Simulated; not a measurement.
# F, a composed functional: a self-consistent calculation at fixed positions

Program: an electronic-structure code (development build), plane waves with its own PAW datasets. The system is an isolated atom, molecule or cluster in a periodic box.

## Input

Lengths are in Å, energies in eV and positions fractional. Keys for the starting density, mixing and convergence are left out.

```yaml
crystal:
  lattice:
    - [11.089118, 0.0, 0.0]
    - [0.0, 11.58563, 0.0]
    - [0.0, 0.0, 10.943275]
  atoms:
    - { symbol: F, position: [0.546515, 0.713233, 0.378344] }
kpoints:
  mp_grid: { grid: [1, 1, 1], shift: [0.0, 0.0, 0.0] }
magnetization:
  spin_polarized: false
scf:
  occupations: { method: fermi_dirac, width: 0.0553 }
  lower_state_search: "off"
hamiltonian:
  pseudopotentials: { kind: paw }
  xc: { exchange: pbe, correlation: none }
basis:
  ecutwfc: 420
```

## Result

- Free energy: -795.9154 eV per cell, -795.9154 eV per atom (its zero depends on the PAW datasets)
- Energy extrapolated to zero smearing: -795.8407 eV per cell
- Valence electrons: 7
- k-points at the start of the run: 1
- Spin: not polarised

Electrons near each atom are the smooth valence density's integral over a sphere (radii in Å: F 0.96). The spheres may overlap, only waves up to 11 Å⁻¹ are summed, and the values aren't ionic charges.

| Atom | Electrons |
|---|---|
| F 1 | 6.21 |

Long-wave Fourier components of the smooth valence density, as its integral over the cell times exp(-iG·r), in electrons:

| h k l | d, Å | Re | Im |
|---|---|---|---|
| 0 1 0 | 11.586 | -1.57 | 6.67 |
| 1 0 0 | 11.089 | -6.55 | 1.97 |
| 0 0 1 | 10.943 | -4.93 | -4.73 |
| 1 1 0 | 8.011 | -0.41 | -6.69 |
| 1 -1 0 | 8.011 | 3.35 | 5.80 |
| 0 1 1 | 7.955 | 5.62 | -3.64 |
| 0 1 -1 | 7.955 | -3.40 | -5.76 |
| 1 0 1 | 7.789 | 5.95 | 3.04 |
| 1 0 -1 | 7.789 | 3.28 | -5.82 |
| 1 1 1 | 6.464 | -4.23 | 4.99 |
| 1 1 -1 | 6.464 | 4.81 | 4.44 |
| 1 -1 1 | 6.464 | 1.56 | -6.35 |
| 1 -1 -1 | 6.464 | -6.28 | -1.83 |
| 0 2 0 | 5.793 | -5.76 | -2.87 |

This state isn't known to be the ground state.
